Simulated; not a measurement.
# RhSi2Ni6, a composed functional: a self-consistent calculation at fixed positions

Program: an electronic-structure code (development build), plane waves with its own PAW datasets. The cell is a known structure type with other elements put in, at an estimated volume. It was generated, and needn't be a real material.

## Input

Lengths are in Å, energies in eV and positions fractional. Keys for the starting density, mixing and convergence are left out.

```yaml
crystal:
  lattice:
    - [6.271309, 0.0, 0.0]
    - [-3.135654, 5.431118, 0.0]
    - [0.0, 0.0, 2.973864]
  atoms:
    - { symbol: Rh, position: [0.0, 0.0, 0.5] }
    - { symbol: Si, position: [0.3333, 0.6667, 0.0] }
    - { symbol: Si, position: [0.6667, 0.3333, 0.0] }
    - { symbol: Ni, position: [0.608, 0.0, 0.5] }
    - { symbol: Ni, position: [0.392, 0.392, 0.5] }
    - { symbol: Ni, position: [0.0, 0.608, 0.5] }
    - { symbol: Ni, position: [0.247, 0.0, 0.0] }
    - { symbol: Ni, position: [0.753, 0.753, 0.0] }
    - { symbol: Ni, position: [0.0, 0.247, 0.0] }
kpoints:
  mp_grid: { grid: [4, 4, 6], shift: [0.0, 0.0, 0.0] }
magnetization:
  spin_polarized: false
scf:
  occupations: { method: fermi_dirac }
  lower_state_search: "off"
hamiltonian:
  pseudopotentials: { kind: paw }
  xc: { exchange: { slater: 0.65, pbe: 0.35 }, correlation: lda }
basis:
  ecutwfc: 420
```

## Result

- Free energy: -42427.8195 eV per cell, -4714.2022 eV per atom (its zero depends on the PAW datasets)
- Energy extrapolated to zero smearing: -42427.7067 eV per cell
- Valence electrons: 133
- k-points at the start of the run: 28
- Spin: not polarised

Electrons near each atom are the smooth valence density's integral over a sphere (radii in Å: Rh 1.40, Si 1.40, Ni 1.38). The spheres may overlap, only waves up to 11 Å⁻¹ are summed, and the values aren't ionic charges.

| Atom | Electrons |
|---|---|
| Rh 1 | 17.75 |
| Si 2 | 3.72 |
| Si 3 | 3.72 |
| Ni 4 | 17.96 |
| Ni 5 | 17.96 |
| Ni 6 | 17.96 |
| Ni 7 | 18.54 |
| Ni 8 | 18.54 |
| Ni 9 | 18.54 |

Long-wave Fourier components of the smooth valence density, as its integral over the cell times exp(-iG·r), in electrons:

| h k l | d, Å | Re | Im |
|---|---|---|---|
| 0 1 0 | 5.431 | 19.8 | 0.00 |
| 1 0 0 | 5.431 | 19.8 | 0.00 |
| 1 -1 0 | 5.431 | 19.8 | 0.00 |
| 1 1 0 | 3.136 | -18.6 | 3.78 |
| 2 -1 0 | 3.136 | -18.6 | -3.78 |
| 1 -2 0 | 3.136 | -18.6 | 3.78 |
| 0 0 1 | 2.974 | -8.55 | 0.00 |
| 0 2 0 | 2.716 | 14.5 | 0.00 |
| 2 0 0 | 2.716 | 14.5 | 0.00 |
| 2 -2 0 | 2.716 | 14.5 | 0.00 |
| 0 1 1 | 2.608 | 10.1 | 0.00 |
| 0 1 -1 | 2.608 | 10.1 | 0.00 |
| 1 0 1 | 2.608 | 10.1 | 0.00 |
| 1 0 -1 | 2.608 | 10.1 | 0.00 |

This state isn't known to be the ground state.
